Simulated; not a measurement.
# Au4Nd2In2, PBE: a self-consistent calculation at fixed positions

Program: an electronic-structure code (development build), plane waves with its own PAW datasets. The cell is a crystal's, with a point defect. It was generated, and needn't be a real material.

## Input

Lengths are in Å, energies in eV and positions fractional. Keys for the starting density, mixing and convergence are left out.

```yaml
crystal:
  lattice:
    - [-3.796892, 7.357136, 3.751309]
    - [3.388444, -0.059027, 3.460916]
    - [3.413903, 3.529317, -0.084486]
  atoms:
    - { symbol: Au, position: [0.125949, 0.380125, 0.342786] }
    - { symbol: Au, position: [0.601068, 0.878241, 0.27079] }
    - { symbol: Au, position: [0.40907, 0.177281, 0.736655] }
    - { symbol: Au, position: [0.864603, 0.604004, 0.717826] }
    - { symbol: Nd, position: [0.990057, 0.021945, 0.986653] }
    - { symbol: In, position: [0.484912, 0.499815, 0.953764] }
    - { symbol: In, position: [0.245763, 0.644466, 0.578308] }
    - { symbol: Nd, position: [0.755095, 0.199351, 0.497356] }
kpoints:
  mp_grid: { grid: [2, 4, 5], shift: [0.5, 0.0, 0.5] }
magnetization:
  spin_polarized: true
scf:
  occupations: { method: fermi_dirac }
hamiltonian:
  pseudopotentials: { kind: paw }
  xc: pbe
basis:
  ecutwfc: 420
```

## Result

- Free energy: -78457.0222 eV per cell, -9807.1278 eV per atom (its zero depends on the PAW datasets)
- Energy extrapolated to zero smearing: -78456.8335 eV per cell
- Valence electrons: 130
- k-points at the start of the run: 20
- Spin: collinear
- Total spin moment of the cell: about 7.2 μB

Electrons near each atom are the smooth valence density's integral over a sphere (radii in Å: Au 1.40, Nd 1.40, In 1.40). The spheres may overlap, only waves up to 11 Å⁻¹ are summed, and the values aren't ionic charges. The spin moments are the program's own, from other spheres that don't overlap.

| Atom | Electrons | Spin moment, μB |
|---|---|---|
| Au 1 | 17.98 | -0.01 |
| Au 2 | 17.86 | -0.01 |
| Au 3 | 17.94 | 0.00 |
| Au 4 | 17.96 | 0.02 |
| Nd 5 | 11.69 | 3.30 |
| In 6 | 11.54 | 0.00 |
| In 7 | 11.56 | 0.00 |
| Nd 8 | 11.68 | 3.30 |

Long-wave Fourier components of the smooth valence density, as the integral over the cell of the density times exp(-iG·r), in electrons:

| h k l | d, Å | Re | Im |
|---|---|---|---|
| 1 0 0 | 8.596 | -3.78 | 1.86 |
| 2 0 0 | 4.298 | 8.23 | 2.19 |
| 1 0 1 | 4.291 | -3.72 | 0.48 |
| 0 1 0 | 4.229 | -8.79 | -6.64 |
| 0 1 1 | 4.117 | 10.9 | -7.02 |
| 0 0 1 | 4.111 | -13.4 | 9.95 |
| 1 -1 0 | 4.069 | 0.02 | 11.2 |
| 1 1 1 | 3.978 | 7.47 | -0.94 |
| 2 0 1 | 3.615 | -18.4 | 7.11 |
| 1 1 0 | 3.570 | -20.5 | 11.1 |
| 1 -1 -1 | 3.495 | -17.6 | -13.2 |
| 1 0 -1 | 3.314 | -6.97 | 3.59 |
| 2 -1 0 | 3.298 | 4.94 | -1.04 |
| 2 1 1 | 3.254 | 15.6 | -1.87 |

This state isn't known to be the ground state. An open f shell has many self-consistent states, and a run often ends in a higher one.
